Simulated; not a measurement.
# BaMg2S2, a composed functional: a self-consistent calculation at fixed positions

Program: an electronic-structure code (development build), plane waves with its own PAW datasets. The cell is a known structure type with other elements put in, at an estimated volume. It was generated, and needn't be a real material.

## Input

Lengths are in Å, energies in eV and positions fractional. Keys for the starting density, mixing and convergence are left out.

```yaml
crystal:
  lattice:
    - [4.258528, 0.0, 0.0]
    - [-2.129264, 3.687996, 0.0]
    - [0.0, 0.0, 6.984919]
  atoms:
    - { symbol: Ba, position: [0.0, 0.0, 0.0] }
    - { symbol: Mg, position: [0.3333, 0.6667, 0.6225] }
    - { symbol: Mg, position: [0.6667, 0.3333, 0.3775] }
    - { symbol: S, position: [0.3333, 0.6667, 0.2529] }
    - { symbol: S, position: [0.6667, 0.3333, 0.7471] }
kpoints:
  mp_grid: { grid: [5, 5, 3], shift: [0.0, 0.0, 0.0] }
magnetization:
  spin_polarized: false
scf:
  occupations: { method: fermi_dirac, width: 0.0122 }
  lower_state_search: "off"
hamiltonian:
  pseudopotentials: { kind: paw }
  xc: { exchange: r2scan, correlation: pbe }
basis:
  ecutwfc: 500
```

## Result

- Free energy: -11633.9936 eV per cell, -2326.7987 eV per atom (its zero depends on the PAW datasets)
- Energy extrapolated to zero smearing: -11633.9927 eV per cell
- Valence electrons: 42
- k-points at the start of the run: 24
- Spin: not polarised

Electrons near each atom are the smooth valence density's integral over a sphere (radii in Å: Ba 1.40, Mg 1.40, S 1.32). The spheres may overlap, only waves up to 11 Å⁻¹ are summed, and the values aren't ionic charges.

| Atom | Electrons |
|---|---|
| Ba 1 | 7.52 |
| Mg 2 | 8.94 |
| Mg 3 | 8.94 |
| S 4 | 5.47 |
| S 5 | 5.47 |

Long-wave Fourier components of the smooth valence density, as its integral over the cell times exp(-iG·r), in electrons:

| h k l | d, Å | Re | Im |
|---|---|---|---|
| 0 0 1 | 6.985 | -5.32 | 0.00 |
| 1 0 0 | 3.688 | -6.39 | 0.00 |
| 0 1 0 | 3.688 | -6.39 | 0.00 |
| 1 -1 0 | 3.688 | -6.40 | 0.00 |
| 0 0 2 | 3.493 | -1.75 | 0.00 |
| 1 0 1 | 3.261 | 12.7 | 0.00 |
| 1 0 -1 | 3.261 | 5.65 | 0.00 |
| 0 1 1 | 3.261 | 5.65 | 0.00 |
| 0 1 -1 | 3.261 | 12.7 | 0.00 |
| 1 -1 1 | 3.261 | 5.66 | 0.00 |
| 1 -1 -1 | 3.261 | 12.7 | 0.00 |
| 1 0 2 | 2.536 | -7.06 | 0.00 |
| 1 0 -2 | 2.536 | 15.2 | 0.00 |
| 0 1 2 | 2.536 | 15.2 | 0.00 |

This state isn't known to be the ground state.
